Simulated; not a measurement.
# Cs2Se6Tb2Zn2, PBE: a self-consistent calculation at fixed positions

Program: an electronic-structure code (development build), plane waves with its own PAW datasets. The cell is disordered. It was generated, and needn't be a real material.

## Input

Lengths are in Å, energies in eV and positions fractional. Keys for the starting density, mixing and convergence are left out.

```yaml
crystal:
  lattice:
    - [7.839909, 1.114139, -1.556628]
    - [0.140763, 7.445012, 1.695583]
    - [-1.223581, 1.152673, 6.724181]
  atoms:
    - { symbol: Cs, position: [0.177, 0.303943, 0.637862] }
    - { symbol: Cs, position: [0.975646, 0.808708, 0.030881] }
    - { symbol: Se, position: [0.327497, 0.393446, 0.219327] }
    - { symbol: Se, position: [0.10523, 0.177665, 0.144771] }
    - { symbol: Tb, position: [0.773163, 0.498404, 0.739686] }
    - { symbol: Tb, position: [0.460185, 0.862251, 0.211663] }
    - { symbol: Se, position: [0.808925, 0.294463, 0.232438] }
    - { symbol: Se, position: [0.243331, 0.662063, 0.805904] }
    - { symbol: Se, position: [0.57279, 0.063172, 0.528284] }
    - { symbol: Se, position: [0.545342, 0.767562, 0.854303] }
    - { symbol: Zn, position: [0.631413, 0.154093, 0.95724] }
    - { symbol: Zn, position: [0.918385, 0.910403, 0.475674] }
kpoints:
  mp_grid: { grid: [3, 3, 3], shift: [0.0, 0.5, 0.0] }
magnetization:
  spin_polarized: false
scf:
  occupations: { method: fermi_dirac, width: 0.1071 }
  lower_state_search: "off"
hamiltonian:
  pseudopotentials: { kind: paw }
  xc: pbe
basis:
  ecutwfc: 420
```

## Result

- Free energy: -70674.7991 eV per cell, -5889.5666 eV per atom (its zero depends on the PAW datasets)
- Energy extrapolated to zero smearing: -70673.7729 eV per cell
- Valence electrons: 176
- k-points at the start of the run: 14
- Spin: not polarised

Electrons near each atom are the smooth valence density's integral over a sphere (radii in Å: Cs 1.40, Se 1.40, Tb 1.40, Zn 1.40). The spheres may overlap, only waves up to 11 Å⁻¹ are summed, and the values aren't ionic charges.

| Atom | Electrons |
|---|---|
| Cs 1 | 6.71 |
| Cs 2 | 6.72 |
| Se 3 | 14.90 |
| Se 4 | 14.95 |
| Tb 5 | 16.82 |
| Tb 6 | 16.82 |
| Se 7 | 14.95 |
| Se 8 | 14.92 |
| Se 9 | 14.89 |
| Se 10 | 14.94 |
| Zn 11 | 11.10 |
| Zn 12 | 11.01 |

Long-wave Fourier components of the smooth valence density, as its integral over the cell times exp(-iG·r), in electrons:

| h k l | d, Å | Re | Im |
|---|---|---|---|
| 1 0 0 | 7.321 | -18.4 | 8.49 |
| 0 1 0 | 6.820 | 8.25 | -5.77 |
| 0 1 1 | 5.912 | -42.4 | -15.9 |
| 1 0 -1 | 5.904 | 8.36 | -4.86 |
| 0 0 1 | 5.866 | 17.4 | -6.99 |
| 1 1 0 | 5.835 | -4.11 | -7.99 |
| 1 -1 -1 | 5.062 | -17.6 | 21.4 |
| 1 -1 0 | 4.430 | -19.5 | 23.8 |
| 1 1 1 | 4.244 | 5.78 | -18.2 |
| 1 1 -1 | 4.038 | 10.9 | -15.9 |
| 2 0 -1 | 3.904 | -28.0 | 5.49 |
| 1 0 1 | 3.870 | -17.3 | -14.4 |
| 0 2 1 | 3.749 | 2.60 | 3.30 |
| 0 1 -1 | 3.714 | 21.1 | 20.0 |

This state isn't known to be the ground state.
